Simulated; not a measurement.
# Sm2Ni4B4, revPBE: a self-consistent calculation at fixed positions

Program: an electronic-structure code (development build), plane waves with its own PAW datasets. The cell is a known structure type with other elements put in, then strained and with its atoms displaced. It was generated, and needn't be a real material.

## Input

Lengths are in Å, energies in eV and positions fractional. Keys for the starting density, mixing and convergence are left out.

```yaml
crystal:
  lattice:
    - [4.247614, 2.599659, 0.027496]
    - [4.261152, -2.621311, 0.062109]
    - [-0.110506, -2.573976, -5.379588]
  atoms:
    - { symbol: Sm, position: [0.839957, 0.912944, 0.750339] }
    - { symbol: Sm, position: [0.163024, 0.078836, 0.263801] }
    - { symbol: Ni, position: [0.545302, 0.503234, 0.799433] }
    - { symbol: Ni, position: [0.190805, 0.277834, 0.689678] }
    - { symbol: Ni, position: [0.460347, 0.486586, 0.206589] }
    - { symbol: Ni, position: [0.808034, 0.740965, 0.307934] }
    - { symbol: B, position: [0.484158, 0.841489, 0.98046] }
    - { symbol: B, position: [0.684639, 0.493241, 0.527715] }
    - { symbol: B, position: [0.524002, 0.15063, 0.018172] }
    - { symbol: B, position: [0.30741, 0.514422, 0.466116] }
kpoints:
  mp_grid: { grid: [5, 4, 4], shift: [0.0, 0.5, 0.0] }
magnetization:
  spin_polarized: false
scf:
  occupations: { method: fermi_dirac, width: 0.0159 }
  lower_state_search: "off"
hamiltonian:
  pseudopotentials: { kind: paw }
  xc: revpbe
basis:
  ecutwfc: 420
```

## Result

- Free energy: -40498.2071 eV per cell, -4049.8207 eV per atom (its zero depends on the PAW datasets)
- Energy extrapolated to zero smearing: -40498.1947 eV per cell
- Valence electrons: 116
- k-points at the start of the run: 40
- Spin: not polarised

Electrons near each atom are the smooth valence density's integral over a sphere (radii in Å: Sm 1.40, Ni 1.38, B 1.15). The spheres may overlap, only waves up to 11 Å⁻¹ are summed, and the values aren't ionic charges.

| Atom | Electrons |
|---|---|
| Sm 1 | 13.86 |
| Sm 2 | 13.86 |
| Ni 3 | 18.35 |
| Ni 4 | 18.35 |
| Ni 5 | 18.35 |
| Ni 6 | 18.39 |
| B 7 | 3.18 |
| B 8 | 3.30 |
| B 9 | 3.26 |
| B 10 | 3.36 |

Long-wave Fourier components of the smooth valence density, as its integral over the cell times exp(-iG·r), in electrons:

| h k l | d, Å | Re | Im |
|---|---|---|---|
| 0 0 1 | 5.395 | -3.51 | -0.29 |
| 1 1 0 | 4.252 | 0.17 | 2.11 |
| 0 1 0 | 4.162 | -16.6 | -0.11 |
| 1 0 -1 | 4.114 | -14.8 | 0.92 |
| 1 0 0 | 4.098 | -12.4 | 0.53 |
| 0 1 1 | 4.080 | 13.3 | -1.41 |
| 1 1 -1 | 3.393 | 18.0 | 0.99 |
| 1 1 1 | 3.289 | 12.1 | -0.38 |
| 0 1 -1 | 2.839 | -17.9 | 1.69 |
| 1 0 -2 | 2.802 | 20.8 | -0.25 |
| 1 0 1 | 2.787 | -10.5 | 1.56 |
| 0 1 2 | 2.762 | -8.84 | 1.36 |
| 0 0 2 | 2.697 | -51.5 | 2.02 |
| 1 -1 -1 | 2.610 | 8.90 | 0.18 |

This state isn't known to be the ground state.
